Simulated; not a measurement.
# PuSi, r2SCAN: a self-consistent calculation at fixed positions

Program: an electronic-structure code (development build), plane waves with its own PAW datasets. The cell is a known structure type with other elements put in, at an estimated volume. It was generated, and needn't be a real material.

## Input

Lengths are in Å, energies in eV and positions fractional. Keys for the starting density, mixing and convergence are left out.

```yaml
crystal:
  lattice:
    - [0.0, 2.874793, 2.874793]
    - [2.874793, 0.0, 2.874793]
    - [2.874793, 2.874793, 0.0]
  atoms:
    - { symbol: Pu, position: [0.0, 0.0, 0.0] }
    - { symbol: Si, position: [0.5, 0.5, 0.5] }
kpoints:
  mp_grid: { grid: [5, 5, 5], shift: [0.0, 0.0, 0.0] }
magnetization:
  spin_polarized: false
scf:
  occupations: { method: fermi_dirac }
  lower_state_search: "off"
hamiltonian:
  pseudopotentials: { kind: paw }
  xc: r2scan
basis:
  ecutwfc: 500
```

## Result

- Free energy: -15715.1923 eV per cell, -7857.5962 eV per atom (its zero depends on the PAW datasets)
- Energy extrapolated to zero smearing: -15715.0963 eV per cell
- Valence electrons: 20
- k-points at the start of the run: 10
- Spin: not polarised

Electrons near each atom are the smooth valence density's integral over a sphere (radii in Å: Pu 1.40, Si 1.40). The spheres may overlap, only waves up to 11 Å⁻¹ are summed, and the values aren't ionic charges.

| Atom | Electrons |
|---|---|
| Pu 1 | 13.16 |
| Si 2 | 3.45 |

Long-wave Fourier components of the smooth valence density, as the integral over the cell of the density times exp(-iG·r), in electrons:

| h k l | d, Å | Re | Im |
|---|---|---|---|
| 0 0 1 | 3.320 | 6.83 | 0.00 |
| 0 1 0 | 3.320 | 6.83 | 0.00 |
| 1 0 0 | 3.320 | 6.83 | 0.00 |
| 1 1 1 | 3.320 | 6.83 | 0.00 |
| 0 1 1 | 2.875 | 7.81 | 0.00 |
| 1 0 1 | 2.875 | 7.81 | 0.00 |
| 1 1 0 | 2.875 | 7.81 | 0.00 |
| 0 1 -1 | 2.033 | 3.59 | 0.00 |
| 1 0 -1 | 2.033 | 3.59 | 0.00 |
| 1 1 2 | 2.033 | 3.59 | 0.00 |
| 1 2 1 | 2.033 | 3.59 | 0.00 |
| 1 -1 0 | 2.033 | 3.59 | 0.00 |
| 2 1 1 | 2.033 | 3.59 | 0.00 |
| 0 1 2 | 1.734 | 2.39 | 0.00 |

This state isn't known to be the ground state.
